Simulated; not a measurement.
# TiS, HSE06: a self-consistent calculation at fixed positions

Program: an electronic-structure code (development build), plane waves with its own PAW datasets. The cell is a known structure type with other elements put in, at an estimated volume. It was generated, and needn't be a real material.

## Input

Lengths are in Å, energies in eV and positions fractional. Keys for the starting density, mixing and convergence are left out.

```yaml
crystal:
  lattice:
    - [0.0, 2.586803, 2.586803]
    - [2.586803, 0.0, 2.586803]
    - [2.586803, 2.586803, 0.0]
  atoms:
    - { symbol: Ti, position: [0.0, 0.0, 0.0], spin: 1.0 }
    - { symbol: S, position: [0.5, 0.5, 0.5] }
kpoints:
  mp_grid: { grid: [6, 6, 6], shift: [0, 0, 0] }
magnetization:
  spin_polarized: true
scf:
  occupations: { method: fermi_dirac }
hamiltonian:
  pseudopotentials: { kind: paw }
  xc: hse06
basis:
  ecutwfc: 420
```

## Result

- Free energy: -3404.2923 eV per cell, -1702.1462 eV per atom (its zero depends on the PAW datasets)
- Energy extrapolated to zero smearing: -3404.2850 eV per cell
- Valence electrons: 18
- k-points at the start of the run: 16
- Spin: collinear
- Total spin moment of the cell: about 1.9 μB

Electrons near each atom are the smooth valence density's integral over a sphere (radii in Å: Ti 1.40, S 1.32). The spheres may overlap, only waves up to 11 Å⁻¹ are summed, and the values aren't ionic charges. The spin moments are the program's own, from other spheres that don't overlap.

| Atom | Electrons | Spin moment, μB |
|---|---|---|
| Ti 1 | 10.82 | 1.49 |
| S 2 | 5.55 | 0.04 |

Long-wave Fourier components of the smooth valence density, as the integral over the cell of the density times exp(-iG·r), in electrons:

| h k l | d, Å | Re | Im |
|---|---|---|---|
| 0 0 1 | 2.987 | 4.69 | 0.00 |
| 0 1 0 | 2.987 | 4.64 | 0.00 |
| 1 0 0 | 2.987 | 4.64 | 0.00 |
| 1 1 1 | 2.987 | 4.64 | 0.00 |
| 0 1 1 | 2.587 | 8.42 | 0.00 |
| 1 0 1 | 2.587 | 8.42 | 0.00 |
| 1 1 0 | 2.587 | 8.42 | 0.00 |
| 0 1 -1 | 1.829 | 4.91 | 0.00 |
| 1 0 -1 | 1.829 | 4.91 | 0.00 |
| 1 1 2 | 1.829 | 4.91 | 0.00 |
| 1 -1 0 | 1.829 | 4.72 | 0.00 |
| 1 2 1 | 1.829 | 4.72 | 0.00 |
| 2 1 1 | 1.829 | 4.72 | 0.00 |
| 0 1 2 | 1.560 | 3.31 | 0.00 |

This state isn't known to be the ground state. A hybrid can settle in a wrong state on a partly filled d or f shell, so these values are doubtful.
